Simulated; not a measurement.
# O8Mn2W2, PBE +U: a self-consistent calculation at fixed positions

Program: an electronic-structure code (development build), plane waves with its own PAW datasets. The cell matches entry 8103833 of the Crystallography Open Database, at 1.025 times its volume per atom.

## Input

Lengths are in Å, energies in eV and positions fractional. Keys for the starting density, mixing and convergence are left out.

```yaml
crystal:
  lattice:
    - [4.85945496, 0.0, 0.0]
    - [0.0, 5.8071495, 0.0]
    - [0.07695481, 0.0, 5.01008799]
  atoms:
    - { symbol: O, position: [0.2528, 0.3776, 0.108] }
    - { symbol: O, position: [0.7472, 0.3776, 0.392] }
    - { symbol: O, position: [0.7472, 0.6224, 0.892] }
    - { symbol: O, position: [0.2528, 0.6224, 0.608] }
    - { symbol: O, position: [0.21, 0.0987, 0.5568] }
    - { symbol: O, position: [0.79, 0.0987, 0.9432] }
    - { symbol: O, position: [0.79, 0.9013, 0.4432] }
    - { symbol: O, position: [0.21, 0.9013, 0.0568] }
    - { symbol: Mn, position: [0.5, 0.6804, 0.25], spin: 4.5 }
    - { symbol: Mn, position: [0.5, 0.3196, 0.75], spin: -4.5 }
    - { symbol: W, position: [0.0, 0.1815, 0.25], spin: 1.0 }
    - { symbol: W, position: [0.0, 0.8185, 0.75], spin: -1.0 }
kpoints:
  mp_grid: { grid: [4, 3, 4], shift: [0.5, 0.5, 0.5] }
magnetization:
  spin_polarized: true
scf:
  occupations: { method: gaussian, width: 0.1869 }
hamiltonian:
  pseudopotentials: { kind: paw }
  xc: pbe
  hubbard:
    projectors: all-electron-ortho-atomic
    sites:
      - { species: Mn, l: d, u_eff: 3.18 }
      - { species: W, l: d, u_eff: 1.96 }
basis:
  ecutwfc: 420
```

## Result

- Free energy: -33104.8901 eV per cell, -2758.7408 eV per atom (its zero depends on the PAW datasets)
- Energy extrapolated to zero smearing: -33104.8901 eV per cell
- Valence electrons: 106
- k-points at the start of the run: 16
- Spin: collinear
- Total spin moment of the cell: about 0.0 μB

Electrons near each atom are the smooth valence density's integral over a sphere (radii in Å: O 0.95, Mn 1.40, W 1.40). The spheres may overlap, only waves up to 11 Å⁻¹ are summed, and the values aren't ionic charges. The spin moments are the program's own, from other spheres that don't overlap.

| Atom | Electrons | Spin moment, μB |
|---|---|---|
| O 1 | 5.78 | 0.00 |
| O 2 | 5.78 | 0.00 |
| O 3 | 5.78 | 0.00 |
| O 4 | 5.78 | 0.00 |
| O 5 | 5.78 | -0.01 |
| O 6 | 5.78 | -0.01 |
| O 7 | 5.78 | 0.01 |
| O 8 | 5.78 | 0.01 |
| Mn 9 | 14.03 | 4.18 |
| Mn 10 | 14.03 | -4.18 |
| W 11 | 13.46 | -0.02 |
| W 12 | 13.46 | 0.02 |

Long-wave Fourier components of the smooth valence density, as its integral over the cell times exp(-iG·r), in electrons:

| h k l | d, Å | Re | Im |
|---|---|---|---|
| 0 1 0 | 5.807 | 0.35 | 0.00 |
| 1 0 0 | 4.859 | 0.49 | 0.00 |
| 0 1 1 | 3.793 | 0.20 | 0.00 |
| 0 1 -1 | 3.793 | -0.20 | 0.00 |
| 1 1 0 | 3.727 | 21.2 | 0.00 |
| 1 -1 0 | 3.727 | 21.2 | 0.00 |
| 1 1 1 | 3.007 | -30.7 | 0.00 |
| 1 -1 1 | 3.007 | 30.7 | 0.00 |
| 1 1 -1 | 2.973 | 30.0 | 0.00 |
| 1 -1 -1 | 2.973 | -30.0 | 0.00 |
| 0 2 0 | 2.904 | -15.7 | 0.00 |
| 0 2 1 | 2.512 | -7.79 | 0.00 |
| 0 2 -1 | 2.512 | 7.79 | 0.00 |
| 0 0 2 | 2.505 | -14.6 | 0.00 |

This state isn't known to be the ground state.
